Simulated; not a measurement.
# O2C2N4H8, a composed functional: a self-consistent calculation at fixed positions

Program: an electronic-structure code (development build), plane waves with its own PAW datasets. The cell is a slab in vacuum. It was generated, and needn't be a real material.

## Input

Lengths are in Å, energies in eV and positions fractional. Keys for the starting density, mixing and convergence are left out.

```yaml
crystal:
  lattice:
    - [5.572353, 0.0, 0.0]
    - [-0.000754, -4.699716, 0.0]
    - [0.0, 0.0, 16.840654]
  atoms:
    - { symbol: O, position: [0.488604, 0.40737, 0.097551] }
    - { symbol: O, position: [0.993179, 0.58983, 0.272439] }
    - { symbol: C, position: [0.492987, 0.655823, 0.095424] }
    - { symbol: C, position: [0.008871, 0.328984, 0.270845] }
    - { symbol: "N", position: [0.654668, 0.84306, 0.049678] }
    - { symbol: "N", position: [0.861475, 0.176756, 0.218781] }
    - { symbol: "N", position: [0.371485, 0.806537, 0.157284] }
    - { symbol: "N", position: [0.135144, 0.194928, 0.31584] }
    - { symbol: H, position: [0.78249, 0.723192, 0.014668] }
    - { symbol: H, position: [0.740507, 0.320646, 0.171238] }
    - { symbol: H, position: [0.234508, 0.706092, 0.1894] }
    - { symbol: H, position: [0.266577, 0.248423, 0.023713] }
    - { symbol: H, position: [0.632013, 0.044647, 0.067515] }
    - { symbol: H, position: [0.916339, 0.922583, 0.234273] }
    - { symbol: H, position: [0.384654, 0.056152, 0.137025] }
    - { symbol: H, position: [0.087987, 0.90892, 0.30461] }
kpoints:
  mp_grid: { grid: [3, 4, 1], shift: [0.0, 0.0, 0.0] }
magnetization:
  spin_polarized: false
scf:
  occupations: { method: fermi_dirac }
  lower_state_search: "off"
hamiltonian:
  pseudopotentials: { kind: paw }
  xc: { exchange: { slater: 0.25, b88: 0.75 }, correlation: vwn5 }
basis:
  ecutwfc: 420
```

## Result

- Free energy: -3319.7050 eV per cell, -207.4816 eV per atom (its zero depends on the PAW datasets)
- Energy extrapolated to zero smearing: -3319.5801 eV per cell
- Valence electrons: 48
- k-points at the start of the run: 7
- Spin: not polarised

Electrons near each atom are the smooth valence density's integral over a sphere (radii in Å: O 0.95, C 1.06, N 1.02, H 0.66). The spheres may overlap, only waves up to 11 Å⁻¹ are summed, and the values aren't ionic charges.

| Atom | Electrons |
|---|---|
| O 1 | 6.10 |
| O 2 | 6.02 |
| C 3 | 5.54 |
| C 4 | 6.04 |
| N 5 | 5.38 |
| N 6 | 5.13 |
| N 7 | 5.29 |
| N 8 | 5.25 |
| H 9 | 0.82 |
| H 10 | 0.63 |
| H 11 | 0.88 |
| H 12 | 0.46 |
| H 13 | 0.97 |
| H 14 | 0.61 |
| H 15 | 0.66 |
| H 16 | 0.56 |

Long-wave Fourier components of the smooth valence density, as its integral over the cell times exp(-iG·r), in electrons:

| h k l | d, Å | Re | Im |
|---|---|---|---|
| 0 0 1 | 16.841 | 17.0 | -35.5 |
| 0 0 2 | 8.420 | -12.0 | -14.6 |
| 0 0 3 | 5.614 | 1.43 | 0.10 |
| 1 0 0 | 5.572 | 0.46 | -0.11 |
| 1 0 1 | 5.290 | -15.7 | -2.76 |
| 1 0 -1 | 5.290 | -12.1 | 10.1 |
| 0 1 0 | 4.700 | -2.57 | -0.26 |
| 1 0 2 | 4.647 | -14.7 | 19.6 |
| 1 0 -2 | 4.647 | -20.1 | -12.8 |
| 0 1 1 | 4.527 | -3.08 | 7.98 |
| 0 1 -1 | 4.527 | 1.98 | 2.94 |
| 0 0 4 | 4.210 | 2.80 | -11.7 |
| 0 1 2 | 4.104 | 7.32 | 6.90 |
| 0 1 -2 | 4.104 | -4.04 | 4.84 |

This state isn't known to be the ground state.
